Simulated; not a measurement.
# GeSrP2O8, r2SCAN: a self-consistent calculation at fixed positions

Program: an electronic-structure code (development build), plane waves with its own PAW datasets. The cell is strained, with displaced atoms. It was generated, and needn't be a real material.

## Input

Lengths are in Å, energies in eV and positions fractional. Keys for the starting density, mixing and convergence are left out.

```yaml
crystal:
  lattice:
    - [3.966912, 2.571429, -0.007362]
    - [3.936939, -2.524928, 0.04169]
    - [0.491636, 0.074043, -7.581752]
  atoms:
    - { symbol: Ge, position: [0.974989, 0.044581, 0.019507] }
    - { symbol: Sr, position: [0.033886, 0.949261, 0.504564] }
    - { symbol: P, position: [0.364226, 0.374776, 0.779436] }
    - { symbol: P, position: [0.647532, 0.637936, 0.20927] }
    - { symbol: O, position: [0.200597, 0.240044, 0.955271] }
    - { symbol: O, position: [0.78286, 0.769, 0.047166] }
    - { symbol: O, position: [0.317209, 0.31697, 0.606521] }
    - { symbol: O, position: [0.672506, 0.705451, 0.419137] }
    - { symbol: O, position: [0.733638, 0.247822, 0.80301] }
    - { symbol: O, position: [0.744001, 0.289478, 0.170344] }
    - { symbol: O, position: [0.286379, 0.766471, 0.199288] }
    - { symbol: O, position: [0.2582, 0.703925, 0.808982] }
kpoints:
  mp_grid: { grid: [4, 4, 3], shift: [0.5, 0.5, 0.0] }
magnetization:
  spin_polarized: false
scf:
  occupations: { method: fermi_dirac }
  lower_state_search: "off"
hamiltonian:
  pseudopotentials: { kind: paw }
  xc: r2scan
basis:
  ecutwfc: 500
```

## Result

- Free energy: -13931.5205 eV per cell, -1160.9600 eV per atom (its zero depends on the PAW datasets)
- Energy extrapolated to zero smearing: -13931.5205 eV per cell
- Valence electrons: 82
- k-points at the start of the run: 24
- Spin: not polarised

Electrons near each atom are the smooth valence density's integral over a sphere (radii in Å: Ge 1.40, Sr 1.40, P 1.39, O 0.95). The spheres may overlap, only waves up to 11 Å⁻¹ are summed, and the values aren't ionic charges.

| Atom | Electrons |
|---|---|
| Ge 1 | 14.77 |
| Sr 2 | 7.96 |
| P 3 | 10.00 |
| P 4 | 8.88 |
| O 5 | 5.91 |
| O 6 | 5.92 |
| O 7 | 6.06 |
| O 8 | 5.75 |
| O 9 | 5.87 |
| O 10 | 6.12 |
| O 11 | 5.93 |
| O 12 | 6.05 |

Long-wave Fourier components of the smooth valence density, as the integral over the cell of the density times exp(-iG·r), in electrons:

| h k l | d, Å | Re | Im |
|---|---|---|---|
| 0 0 1 | 7.583 | 16.0 | -0.14 |
| 1 0 0 | 4.301 | 9.59 | 0.44 |
| 0 1 0 | 4.260 | 8.19 | -0.71 |
| 1 1 0 | 3.945 | 19.1 | -1.49 |
| 1 0 1 | 3.822 | 20.7 | 2.79 |
| 0 0 2 | 3.791 | 9.74 | -4.62 |
| 0 1 1 | 3.740 | 18.3 | -8.57 |
| 0 1 -1 | 3.688 | -4.88 | -3.21 |
| 1 0 -1 | 3.665 | -1.46 | 4.13 |
| 1 1 1 | 3.589 | -2.85 | -3.01 |
| 1 1 -1 | 3.416 | 19.1 | -1.96 |
| 1 0 2 | 2.916 | 16.6 | 0.66 |
| 0 1 2 | 2.856 | 11.2 | -2.74 |
| 1 1 2 | 2.820 | -4.51 | -3.84 |

This state isn't known to be the ground state.
